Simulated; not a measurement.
# BiRb, HSE06: a self-consistent calculation at fixed positions

Program: an electronic-structure code (development build), plane waves with its own PAW datasets. The cell is a known structure type with other elements put in, at an estimated volume. It was generated, and needn't be a real material.

## Input

Lengths are in Å, energies in eV and positions fractional. Keys for the starting density, mixing and convergence are left out.

```yaml
crystal:
  lattice:
    - [4.18044, 0.0, 0.0]
    - [0.0, 4.18044, 0.0]
    - [0.0, 0.0, 4.18044]
  atoms:
    - { symbol: Bi, position: [0.5, 0.5, 0.5] }
    - { symbol: Rb, position: [0.0, 0.0, 0.0] }
kpoints:
  mp_grid: { grid: [3, 3, 3], shift: [0, 0, 0] }
magnetization:
  spin_polarized: false
scf:
  occupations: { method: fermi_dirac }
hamiltonian:
  pseudopotentials: { kind: paw }
  xc: hse06
basis:
  ecutwfc: 420
```

## Result

The hybrid ran on the mesh above. Its free energy and density were then corrected to a 4×4×4 mesh, by adding the change that a PBE run showed between the two meshes.

- Free energy: -15669.9304 eV per cell, -7834.9652 eV per atom (its zero depends on the PAW datasets)
- Valence electrons: 24
- k-points at the start of the run: 4
- Spin: not polarised

Electrons near each atom are the smooth valence density's integral over a sphere (radii in Å: Bi 1.40, Rb 1.40). The spheres may overlap, only waves up to 11 Å⁻¹ are summed, and the values aren't ionic charges.

| Atom | Electrons |
|---|---|
| Bi 1 | 12.77 |
| Rb 2 | 7.51 |

Long-wave Fourier components of the smooth valence density, as its integral over the cell times exp(-iG·r), in electrons:

| h k l | d, Å | Re | Im |
|---|---|---|---|
| 0 0 1 | 4.180 | -4.73 | 0.00 |
| 0 1 0 | 4.180 | -4.73 | 0.00 |
| 1 0 0 | 4.180 | -4.73 | 0.00 |
| 0 1 1 | 2.956 | 11.8 | 0.00 |
| 0 1 -1 | 2.956 | 11.8 | 0.00 |
| 1 0 1 | 2.956 | 11.8 | 0.00 |
| 1 0 -1 | 2.956 | 11.8 | 0.00 |
| 1 1 0 | 2.956 | 11.8 | 0.00 |
| 1 -1 0 | 2.956 | 11.8 | 0.00 |
| 1 1 1 | 2.414 | -2.95 | 0.00 |
| 1 1 -1 | 2.414 | -2.95 | 0.00 |
| 1 -1 1 | 2.414 | -2.95 | 0.00 |
| 1 -1 -1 | 2.414 | -2.95 | 0.00 |
| 0 0 2 | 2.090 | 6.85 | 0.00 |

This state isn't known to be the ground state.
